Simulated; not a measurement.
# CmO, PBE: a self-consistent calculation at fixed positions

Program: an electronic-structure code (development build), plane waves with its own PAW datasets. The cell is strained, with displaced atoms. It was generated, and needn't be a real material.

## Input

Lengths are in Å, energies in eV and positions fractional. Keys for the starting density, mixing and convergence are left out.

```yaml
crystal:
  lattice:
    - [-0.029044, 2.597048, 2.570717]
    - [2.602309, -0.090263, 2.631936]
    - [2.525763, 2.581721, -0.013717]
  atoms:
    - { symbol: Cm, position: [0.977679, 0.007807, 0.96737], spin: 7.0 }
    - { symbol: O, position: [0.438606, 0.420695, 0.591766] }
kpoints:
  mp_grid: { grid: [6, 6, 6], shift: [0.5, 0.5, 0.5] }
magnetization:
  spin_polarized: true
scf:
  occupations: { method: fermi_dirac }
hamiltonian:
  pseudopotentials: { kind: paw }
  xc: pbe
basis:
  ecutwfc: 420
```

## Result

- Free energy: -16763.9183 eV per cell, -8381.9592 eV per atom (its zero depends on the PAW datasets)
- Energy extrapolated to zero smearing: -16763.8865 eV per cell
- Valence electrons: 24
- k-points at the start of the run: 108
- Spin: collinear
- Total spin moment of the cell: about 6.5 μB

Electrons near each atom are the smooth valence density's integral over a sphere (radii in Å: Cm 1.40, O 0.95). The spheres may overlap, only waves up to 11 Å⁻¹ are summed, and the values aren't ionic charges. The spin moments are the program's own, from other spheres that don't overlap.

| Atom | Electrons | Spin moment, μB |
|---|---|---|
| Cm 1 | 15.48 | 5.93 |
| O 2 | 5.61 | -0.02 |

Long-wave Fourier components of the smooth valence density, as the integral over the cell of the density times exp(-iG·r), in electrons:

| h k l | d, Å | Re | Im |
|---|---|---|---|
| 0 1 0 | 3.098 | 5.93 | -2.68 |
| 1 0 0 | 3.003 | 5.39 | -0.34 |
| 0 0 1 | 2.978 | 5.63 | 4.38 |
| 1 1 1 | 2.959 | 4.83 | 1.43 |
| 1 0 1 | 2.632 | 11.8 | 2.04 |
| 1 1 0 | 2.607 | 10.8 | 3.89 |
| 0 1 1 | 2.577 | 12.0 | 0.94 |
| 1 -1 0 | 1.879 | 7.53 | 0.60 |
| 0 1 -1 | 1.879 | 6.03 | 1.21 |
| 1 2 1 | 1.849 | 6.40 | 3.09 |
| 2 1 1 | 1.827 | 6.15 | 3.61 |
| 1 0 -1 | 1.817 | 6.00 | 1.84 |
| 1 1 2 | 1.805 | 6.41 | 1.47 |
| 1 -1 1 | 1.616 | 1.59 | 2.62 |

This state isn't known to be the ground state. An open f shell has many self-consistent states, and a run often ends in a higher one.
